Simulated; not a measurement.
# CoF3CN, a composed functional: a self-consistent calculation at fixed positions

Program: an electronic-structure code (development build), plane waves with its own PAW datasets. The system is an isolated atom, molecule or cluster in a periodic box.

## Input

Lengths are in Å, energies in eV and positions fractional. Keys for the starting density, mixing and convergence are left out.

```yaml
crystal:
  lattice:
    - [10.821919, 0.0, 0.0]
    - [0.0, 10.004012, 0.0]
    - [0.0, 0.0, 12.948385]
  atoms:
    - { symbol: Co, position: [0.499894635, 0.484632504, 0.441304303], spin: 3 }
    - { symbol: F, position: [0.37478653, 0.405428282, 0.411801423] }
    - { symbol: F, position: [0.541333513, 0.518129306, 0.313236696] }
    - { symbol: F, position: [0.62521347, 0.594571718, 0.48141232] }
    - { symbol: C, position: [0.448040902, 0.477676426, 0.592459033] }
    - { symbol: "N", position: [0.427560955, 0.443872068, 0.686763304] }
kpoints:
  mp_grid: { grid: [1, 1, 1], shift: [0, 0, 0] }
magnetization:
  spin_polarized: true
scf:
  occupations: { method: fermi_dirac }
hamiltonian:
  pseudopotentials: { kind: paw }
  xc: { exchange: pbesol, correlation: pbesol, exx: { coeff: 0.318 } }
basis:
  ecutwfc: 420
```

## Result

- Free energy: -8134.2130 eV per cell, -1355.7022 eV per atom (its zero depends on the PAW datasets)
- Energy extrapolated to zero smearing: -8134.2130 eV per cell
- Valence electrons: 47
- k-points at the start of the run: 1
- Spin: collinear
- Total spin moment of the cell: about 3.0 μB

Electrons near each atom are the smooth valence density's integral over a sphere (radii in Å: Co 1.39, F 0.96, C 1.06, N 1.02). The spheres may overlap, only waves up to 11 Å⁻¹ are summed, and the values aren't ionic charges. The spin moments are the program's own, from other spheres that don't overlap.

| Atom | Electrons | Spin moment, μB |
|---|---|---|
| Co 1 | 17.98 | 2.43 |
| F 2 | 6.78 | 0.18 |
| F 3 | 6.68 | 0.20 |
| F 4 | 6.64 | 0.03 |
| C 5 | 4.07 | -0.11 |
| N 6 | 4.85 | 0.05 |

Long-wave Fourier components of the smooth valence density, as its integral over the cell times exp(-iG·r), in electrons:

| h k l | d, Å | Re | Im |
|---|---|---|---|
| 0 0 1 | 12.948 | -35.8 | -10.1 |
| 1 0 0 | 10.822 | -40.6 | -1.55 |
| 0 1 0 | 10.004 | -42.6 | -2.89 |
| 1 0 1 | 8.304 | 32.9 | 9.39 |
| 1 0 -1 | 8.304 | 28.4 | -8.63 |
| 0 1 1 | 7.917 | 32.7 | 11.0 |
| 0 1 -1 | 7.917 | 31.9 | -7.88 |
| 1 1 0 | 7.346 | 30.7 | 3.94 |
| 1 -1 0 | 7.346 | 43.8 | -1.31 |
| 0 0 2 | 6.474 | 14.1 | 16.1 |
| 1 1 1 | 6.389 | -25.6 | -9.36 |
| 1 1 -1 | 6.389 | -19.5 | 5.40 |
| 1 -1 1 | 6.389 | -35.2 | -8.54 |
| 1 -1 -1 | 6.389 | -31.8 | 10.9 |

This state isn't known to be the ground state.
